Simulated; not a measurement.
# Rh3HTb, a composed functional: a self-consistent calculation at fixed positions

Program: an electronic-structure code (development build), plane waves with its own PAW datasets. The cell is a known structure type with other elements put in, at an estimated volume. It was generated, and needn't be a real material.

## Input

Lengths are in Å, energies in eV and positions fractional. Keys for the starting density, mixing and convergence are left out.

```yaml
crystal:
  lattice:
    - [4.188361, 0.0, 0.0]
    - [0.0, 4.188361, 0.0]
    - [0.0, 0.0, 4.188361]
  atoms:
    - { symbol: Rh, position: [0.0, 0.5, 0.5] }
    - { symbol: Rh, position: [0.5, 0.0, 0.5] }
    - { symbol: Rh, position: [0.5, 0.5, 0.0] }
    - { symbol: H, position: [0.5, 0.5, 0.5] }
    - { symbol: Tb, position: [0.0, 0.0, 0.0] }
kpoints:
  mp_grid: { grid: [4, 4, 4], shift: [0.5, 0.5, 0.5] }
magnetization:
  spin_polarized: false
scf:
  occupations: { method: gaussian, width: 0.0148 }
  lower_state_search: "off"
hamiltonian:
  pseudopotentials: { kind: paw }
  xc:
    exchange: { pbe: { weight: 1.0, kappa: 0.845, mu: 0.1306 } }
    correlation: pbe
basis:
  ecutwfc: 420
```

## Result

- Free energy: -28854.0241 eV per cell, -5770.8048 eV per atom (its zero depends on the PAW datasets)
- Energy extrapolated to zero smearing: -28854.0172 eV per cell
- Valence electrons: 71
- k-points at the start of the run: 4
- Spin: not polarised

Electrons near each atom are the smooth valence density's integral over a sphere (radii in Å: Rh 1.40, H 0.66, Tb 1.40). The spheres may overlap, only waves up to 11 Å⁻¹ are summed, and the values aren't ionic charges.

| Atom | Electrons |
|---|---|
| Rh 1 | 16.12 |
| Rh 2 | 16.12 |
| Rh 3 | 16.12 |
| H 4 | 0.58 |
| Tb 5 | 16.99 |

Long-wave Fourier components of the smooth valence density, as its integral over the cell times exp(-iG·r), in electrons:

| h k l | d, Å | Re | Im |
|---|---|---|---|
| 0 0 1 | 4.188 | 0.36 | 0.00 |
| 0 1 0 | 4.188 | 0.36 | 0.00 |
| 1 0 0 | 4.188 | 0.36 | 0.00 |
| 0 1 1 | 2.962 | 1.47 | 0.00 |
| 0 1 -1 | 2.962 | 1.47 | 0.00 |
| 1 0 1 | 2.962 | 1.47 | 0.00 |
| 1 0 -1 | 2.962 | 1.47 | 0.00 |
| 1 1 0 | 2.962 | 1.47 | 0.00 |
| 1 -1 0 | 2.962 | 1.47 | 0.00 |
| 1 1 1 | 2.418 | 34.8 | 0.00 |
| 1 1 -1 | 2.418 | 34.8 | 0.00 |
| 1 -1 1 | 2.418 | 34.8 | 0.00 |
| 1 -1 -1 | 2.418 | 34.8 | 0.00 |
| 0 0 2 | 2.094 | 29.8 | 0.00 |

This state isn't known to be the ground state.
